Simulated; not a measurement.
# SiRb2F6, RPBE: a self-consistent calculation at fixed positions

Program: an electronic-structure code (development build), plane waves with its own PAW datasets. The cell is a known structure type with other elements put in, at an estimated volume. It was generated, and needn't be a real material.

## Input

Lengths are in Å, energies in eV and positions fractional. Keys for the starting density, mixing and convergence are left out.

```yaml
crystal:
  lattice:
    - [0.0, 4.330138, 4.330138]
    - [4.330138, 0.0, 4.330138]
    - [4.330138, 4.330138, 0.0]
  atoms:
    - { symbol: Si, position: [0.0, 0.0, 0.0] }
    - { symbol: Rb, position: [0.25, 0.25, 0.25] }
    - { symbol: Rb, position: [0.75, 0.75, 0.75] }
    - { symbol: F, position: [0.79, 0.21, 0.21] }
    - { symbol: F, position: [0.21, 0.79, 0.21] }
    - { symbol: F, position: [0.21, 0.79, 0.79] }
    - { symbol: F, position: [0.79, 0.21, 0.79] }
    - { symbol: F, position: [0.21, 0.21, 0.79] }
    - { symbol: F, position: [0.79, 0.79, 0.21] }
kpoints:
  mp_grid: { grid: [4, 4, 4], shift: [0.0, 0.0, 0.0] }
magnetization:
  spin_polarized: false
scf:
  occupations: { method: fermi_dirac }
  lower_state_search: "off"
hamiltonian:
  pseudopotentials: { kind: paw }
  xc: rpbe
basis:
  ecutwfc: 420
```

## Result

- Free energy: -12060.7672 eV per cell, -1340.0852 eV per atom (its zero depends on the PAW datasets)
- Energy extrapolated to zero smearing: -12060.7672 eV per cell
- Valence electrons: 64
- k-points at the start of the run: 8
- Spin: not polarised

Electrons near each atom are the smooth valence density's integral over a sphere (radii in Å: Si 1.40, Rb 1.40, F 0.96). The spheres may overlap, only waves up to 11 Å⁻¹ are summed, and the values aren't ionic charges.

| Atom | Electrons |
|---|---|
| Si 1 | 5.40 |
| Rb 2 | 7.46 |
| Rb 3 | 7.46 |
| F 4 | 6.73 |
| F 5 | 6.73 |
| F 6 | 6.73 |
| F 7 | 6.73 |
| F 8 | 6.73 |
| F 9 | 6.73 |

Long-wave Fourier components of the smooth valence density, as its integral over the cell times exp(-iG·r), in electrons:

| h k l | d, Å | Re | Im |
|---|---|---|---|
| 0 0 1 | 5.000 | 11.8 | 0.00 |
| 0 1 0 | 5.000 | 11.8 | 0.00 |
| 1 0 0 | 5.000 | 11.8 | 0.00 |
| 1 1 1 | 5.000 | 11.8 | 0.00 |
| 0 1 1 | 4.330 | 4.10 | 0.00 |
| 1 0 1 | 4.330 | 4.10 | 0.00 |
| 1 1 0 | 4.330 | 4.10 | 0.00 |
| 1 2 1 | 3.062 | 1.08 | 0.00 |
| 2 1 1 | 3.062 | 1.08 | 0.00 |
| 0 1 -1 | 3.062 | 1.08 | 0.00 |
| 1 0 -1 | 3.062 | 1.08 | 0.00 |
| 1 1 2 | 3.062 | 1.08 | 0.00 |
| 1 -1 0 | 3.062 | 1.08 | 0.00 |
| 0 1 2 | 2.611 | -1.43 | 0.00 |

This state isn't known to be the ground state.
